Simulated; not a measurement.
# K2O6NaP, r2SCAN: a self-consistent calculation at fixed positions

Program: an electronic-structure code (development build), plane waves with its own PAW datasets. The cell is a known structure type with other elements put in, then strained and with its atoms displaced. It was generated, and needn't be a real material.

## Input

Lengths are in Å, energies in eV and positions fractional. Keys for the starting density, mixing and convergence are left out.

```yaml
crystal:
  lattice:
    - [0.122239, 4.331716, 4.212577]
    - [4.225913, 0.179237, 4.15558]
    - [4.403129, 4.451935, 0.002021]
  atoms:
    - { symbol: K, position: [0.225497, 0.270384, 0.243127] }
    - { symbol: K, position: [0.733577, 0.747749, 0.772841] }
    - { symbol: O, position: [0.770166, 0.217337, 0.252295] }
    - { symbol: O, position: [0.242603, 0.761899, 0.198409] }
    - { symbol: O, position: [0.26525, 0.738547, 0.746645] }
    - { symbol: O, position: [0.775835, 0.26493, 0.765765] }
    - { symbol: O, position: [0.214946, 0.227041, 0.778531] }
    - { symbol: O, position: [0.749491, 0.792768, 0.207057] }
    - { symbol: Na, position: [0.463939, 0.532408, 0.487398] }
    - { symbol: P, position: [0.996709, 0.013427, 0.941469] }
kpoints:
  mp_grid: { grid: [4, 4, 4], shift: [0.5, 0.0, 0.0] }
magnetization:
  spin_polarized: false
scf:
  occupations: { method: fermi_dirac }
  lower_state_search: "off"
hamiltonian:
  pseudopotentials: { kind: paw }
  xc: r2scan
basis:
  ecutwfc: 500
```

## Result

- Free energy: -8736.3807 eV per cell, -873.6381 eV per atom (its zero depends on the PAW datasets)
- Energy extrapolated to zero smearing: -8736.1739 eV per cell
- Valence electrons: 68
- k-points at the start of the run: 32
- Spin: not polarised

Electrons near each atom are the smooth valence density's integral over a sphere (radii in Å: K 1.40, O 0.95, Na 1.40, P 1.39). The spheres may overlap, only waves up to 11 Å⁻¹ are summed, and the values aren't ionic charges.

| Atom | Electrons |
|---|---|
| K 1 | 7.83 |
| K 2 | 7.84 |
| O 3 | 5.31 |
| O 4 | 5.35 |
| O 5 | 5.46 |
| O 6 | 5.59 |
| O 7 | 5.49 |
| O 8 | 5.42 |
| Na 9 | 8.63 |
| P 10 | 5.39 |

Long-wave Fourier components of the smooth valence density, as its integral over the cell times exp(-iG·r), in electrons:

| h k l | d, Å | Re | Im |
|---|---|---|---|
| 1 1 1 | 5.014 | -0.65 | 0.19 |
| 0 0 1 | 5.011 | 0.90 | 0.87 |
| 1 0 0 | 4.831 | -1.78 | -1.58 |
| 0 1 0 | 4.744 | -2.81 | 1.35 |
| 1 0 1 | 4.294 | 7.44 | 2.21 |
| 0 1 1 | 4.245 | 7.33 | -0.20 |
| 1 1 0 | 4.183 | 7.93 | -2.59 |
| 1 1 2 | 3.131 | 10.3 | 2.28 |
| 2 1 1 | 3.018 | 9.99 | 2.41 |
| 1 0 -1 | 3.000 | 9.44 | 1.23 |
| 0 1 -1 | 2.974 | 9.76 | 1.14 |
| 1 2 1 | 2.959 | 9.19 | -3.41 |
| 1 -1 0 | 2.918 | 8.39 | 8.13 |
| 2 1 2 | 2.639 | -8.55 | -1.91 |

This state isn't known to be the ground state.
